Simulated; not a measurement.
# Au2Ag2Te8, r2SCAN: a self-consistent calculation at fixed positions

Program: an electronic-structure code (development build), plane waves with its own PAW datasets. The cell is strained, with displaced atoms. It was generated, and needn't be a real material.

## Input

Lengths are in Å, energies in eV and positions fractional. Keys for the starting density, mixing and convergence are left out.

```yaml
crystal:
  lattice:
    - [-3.080367, -0.040597, 8.363326]
    - [-0.000979, 4.482463, -0.022233]
    - [-9.059088, 0.001957, -0.036756]
  atoms:
    - { symbol: Au, position: [0.000729, 0.994895, 0.002253] }
    - { symbol: Au, position: [0.497088, 0.99727, 0.502336] }
    - { symbol: Ag, position: [0.253734, 0.514583, 0.254692] }
    - { symbol: Ag, position: [0.75233, 0.478443, 0.746975] }
    - { symbol: Te, position: [0.998116, 0.02937, 0.698123] }
    - { symbol: Te, position: [0.495171, 0.02669, 0.799077] }
    - { symbol: Te, position: [0.00187, 0.965725, 0.303373] }
    - { symbol: Te, position: [0.497795, 0.979012, 0.206344] }
    - { symbol: Te, position: [0.234727, 0.392128, 0.957594] }
    - { symbol: Te, position: [0.258552, 0.410576, 0.551564] }
    - { symbol: Te, position: [0.76473, 0.59466, 0.044715] }
    - { symbol: Te, position: [0.7339, 0.593497, 0.454385] }
kpoints:
  mp_grid: { grid: [2, 4, 2], shift: [0.0, 0.0, 0.0] }
magnetization:
  spin_polarized: false
scf:
  occupations: { method: fermi_dirac }
  lower_state_search: "off"
hamiltonian:
  pseudopotentials: { kind: paw }
  xc: r2scan
basis:
  ecutwfc: 500
```

## Result

- Free energy: -97494.4428 eV per cell, -8124.5369 eV per atom (its zero depends on the PAW datasets)
- Energy extrapolated to zero smearing: -97494.4060 eV per cell
- Valence electrons: 204
- k-points at the start of the run: 12
- Spin: not polarised

Electrons near each atom are the smooth valence density's integral over a sphere (radii in Å: Au 1.40, Ag 1.40, Te 1.40). The spheres may overlap, only waves up to 11 Å⁻¹ are summed, and the values aren't ionic charges.

| Atom | Electrons |
|---|---|
| Au 1 | 17.90 |
| Au 2 | 17.90 |
| Ag 3 | 18.04 |
| Ag 4 | 18.04 |
| Te 5 | 14.04 |
| Te 6 | 14.05 |
| Te 7 | 14.03 |
| Te 8 | 14.04 |
| Te 9 | 14.07 |
| Te 10 | 14.05 |
| Te 11 | 14.05 |
| Te 12 | 14.05 |

Long-wave Fourier components of the smooth valence density, as its integral over the cell times exp(-iG·r), in electrons:

| h k l | d, Å | Re | Im |
|---|---|---|---|
| 0 0 1 | 8.514 | -1.69 | 0.23 |
| 1 0 0 | 8.375 | 0.34 | -1.09 |
| 1 0 1 | 7.359 | 2.97 | 0.59 |
| 1 0 -1 | 5.154 | 38.1 | -0.39 |
| 0 1 0 | 4.482 | 7.05 | -0.55 |
| 1 0 2 | 4.460 | 2.18 | -0.41 |
| 2 0 1 | 4.400 | -0.79 | 0.20 |
| 0 0 2 | 4.257 | -0.10 | -0.69 |
| 2 0 0 | 4.188 | -0.53 | 1.42 |
| 0 1 1 | 3.972 | 18.8 | -1.25 |
| 1 -1 0 | 3.968 | 22.0 | -1.62 |
| 0 1 -1 | 3.960 | -17.7 | -1.05 |
| 1 1 0 | 3.936 | -22.5 | -0.64 |
| 1 -1 1 | 3.837 | 30.1 | -2.68 |

This state isn't known to be the ground state.
